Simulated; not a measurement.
# Cs2La2S4, a composed functional: a self-consistent calculation at fixed positions

Program: an electronic-structure code (development build), plane waves with its own PAW datasets. The cell is a known structure type with other elements put in, then strained and with its atoms displaced. It was generated, and needn't be a real material.

## Input

Lengths are in Å, energies in eV and positions fractional. Keys for the starting density, mixing and convergence are left out.

```yaml
crystal:
  lattice:
    - [2.106042, 3.610984, 0.00297]
    - [-2.047146, 3.57698, 0.006847]
    - [-0.015092, 0.022058, 15.970808]
  atoms:
    - { symbol: Cs, position: [0.340965, 0.321972, 0.253364] }
    - { symbol: Cs, position: [0.677792, 0.675997, 0.743959] }
    - { symbol: La, position: [0.004076, 0.999398, 0.995578] }
    - { symbol: La, position: [0.049724, 0.951683, 0.50153] }
    - { symbol: S, position: [0.327351, 0.325393, 0.605696] }
    - { symbol: S, position: [0.620884, 0.71726, 0.095902] }
    - { symbol: S, position: [0.34666, 0.30368, 0.90011] }
    - { symbol: S, position: [0.676927, 0.659259, 0.396905] }
kpoints:
  mp_grid: { grid: [5, 5, 2], shift: [0.0, 0.0, 0.0] }
magnetization:
  spin_polarized: false
scf:
  occupations: { method: fermi_dirac }
  lower_state_search: "off"
hamiltonian:
  pseudopotentials: { kind: paw }
  xc: { exchange: r2scan, correlation: pbesol }
basis:
  ecutwfc: 500
```

## Result

- Free energy: -27593.5327 eV per cell, -3449.1916 eV per atom (its zero depends on the PAW datasets)
- Energy extrapolated to zero smearing: -27593.5327 eV per cell
- Valence electrons: 64
- k-points at the start of the run: 26
- Spin: not polarised

Electrons near each atom are the smooth valence density's integral over a sphere (radii in Å: Cs 1.40, La 1.40, S 1.32). The spheres may overlap, only waves up to 11 Å⁻¹ are summed, and the values aren't ionic charges.

| Atom | Electrons |
|---|---|
| Cs 1 | 6.73 |
| Cs 2 | 6.74 |
| La 3 | 8.18 |
| La 4 | 8.14 |
| S 5 | 5.45 |
| S 6 | 5.43 |
| S 7 | 5.46 |
| S 8 | 5.43 |

Long-wave Fourier components of the smooth valence density, as its integral over the cell times exp(-iG·r), in electrons:

| h k l | d, Å | Re | Im |
|---|---|---|---|
| 0 0 1 | 15.971 | -0.18 | 0.58 |
| 0 0 2 | 7.985 | 9.96 | 0.12 |
| 0 0 3 | 5.324 | 2.15 | 0.65 |
| 0 0 4 | 3.993 | 7.77 | 0.65 |
| 1 0 0 | 3.622 | -1.86 | -1.97 |
| 1 1 0 | 3.594 | -2.16 | -0.20 |
| 0 1 0 | 3.571 | 0.98 | 1.50 |
| 1 0 -1 | 3.532 | -0.71 | 0.17 |
| 1 0 1 | 3.532 | -0.95 | 1.76 |
| 1 1 1 | 3.508 | -0.31 | -0.51 |
| 1 1 -1 | 3.504 | 0.28 | 0.42 |
| 0 1 1 | 3.487 | 1.96 | -1.28 |
| 0 1 -1 | 3.482 | 1.19 | -1.30 |
| 1 0 -2 | 3.299 | 11.0 | -2.39 |

This state isn't known to be the ground state.
